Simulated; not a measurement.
# Pb3Au2Lu2S4, r2SCAN: a self-consistent calculation at fixed positions

Program: an electronic-structure code (development build), plane waves with its own PAW datasets. The cell is a stack of two films. It was generated, and needn't be a real material.

## Input

Lengths are in Å, energies in eV and positions fractional. Keys for the starting density, mixing and convergence are left out.

```yaml
crystal:
  lattice:
    - [4.216852, 0.02546, -0.038373]
    - [2.086374, -3.671704, -0.028209]
    - [-0.154589, 0.04197, 17.735062]
  atoms:
    - { symbol: Pb, position: [0.124796, 0.775894, 0.063786] }
    - { symbol: Au, position: [0.388227, 0.175737, 0.127921] }
    - { symbol: Au, position: [0.824291, 0.519823, 0.188793] }
    - { symbol: Lu, position: [0.697911, 0.486146, 0.510594] }
    - { symbol: Lu, position: [0.415117, 0.238574, 0.877288] }
    - { symbol: S, position: [0.346662, 0.269477, 0.57688] }
    - { symbol: S, position: [0.035284, 0.905163, 0.947774] }
    - { symbol: S, position: [0.066103, 0.909062, 0.450164] }
    - { symbol: S, position: [0.677005, 0.563576, 0.803823] }
    - { symbol: Pb, position: [0.368752, 0.171091, 0.337016] }
    - { symbol: Pb, position: [0.00662, 0.852707, 0.696562] }
kpoints:
  mp_grid: { grid: [5, 5, 1], shift: [0.5, 0.5, 0.0] }
magnetization:
  spin_polarized: false
scf:
  occupations: { method: fermi_dirac }
  lower_state_search: "off"
hamiltonian:
  pseudopotentials: { kind: paw }
  xc: r2scan
total_charge: 2
basis:
  ecutwfc: 500
```

## Result

- Free energy: -95228.4709 eV per cell, -8657.1337 eV per atom (its zero depends on the PAW datasets)
- Energy extrapolated to zero smearing: -95228.4276 eV per cell
- Valence electrons: 152
- k-points at the start of the run: 13
- Spin: not polarised

Electrons near each atom are the smooth valence density's integral over a sphere (radii in Å: Pb 1.40, Au 1.40, Lu 1.40, S 1.32). The spheres may overlap, only waves up to 11 Å⁻¹ are summed, and the values aren't ionic charges.

| Atom | Electrons |
|---|---|
| Pb 1 | 12.41 |
| Au 2 | 18.13 |
| Au 3 | 17.88 |
| Lu 4 | 22.95 |
| Lu 5 | 22.72 |
| S 6 | 5.37 |
| S 7 | 5.72 |
| S 8 | 5.43 |
| S 9 | 5.34 |
| Pb 10 | 11.71 |
| Pb 11 | 11.71 |

Long-wave Fourier components of the smooth valence density, as its integral over the cell times exp(-iG·r), in electrons:

| h k l | d, Å | Re | Im |
|---|---|---|---|
| 0 0 1 | 17.733 | 10.8 | -7.86 |
| 0 0 2 | 8.866 | 11.2 | -10.3 |
| 0 0 3 | 5.911 | -43.9 | 1.08 |
| 0 0 4 | 4.433 | -17.2 | 3.34 |
| 0 1 0 | 3.684 | -11.7 | -21.2 |
| 1 0 0 | 3.679 | -14.4 | -3.42 |
| 1 1 0 | 3.640 | -14.5 | 7.12 |
| 1 0 -1 | 3.611 | -4.06 | -22.9 |
| 0 1 -1 | 3.611 | 19.0 | -11.6 |
| 0 1 1 | 3.604 | 12.1 | -0.80 |
| 1 0 1 | 3.593 | -2.04 | -25.5 |
| 1 1 -1 | 3.579 | 1.34 | 8.90 |
| 1 1 1 | 3.554 | -32.0 | 43.9 |
| 0 0 5 | 3.547 | -38.1 | 9.55 |

This state isn't known to be the ground state.
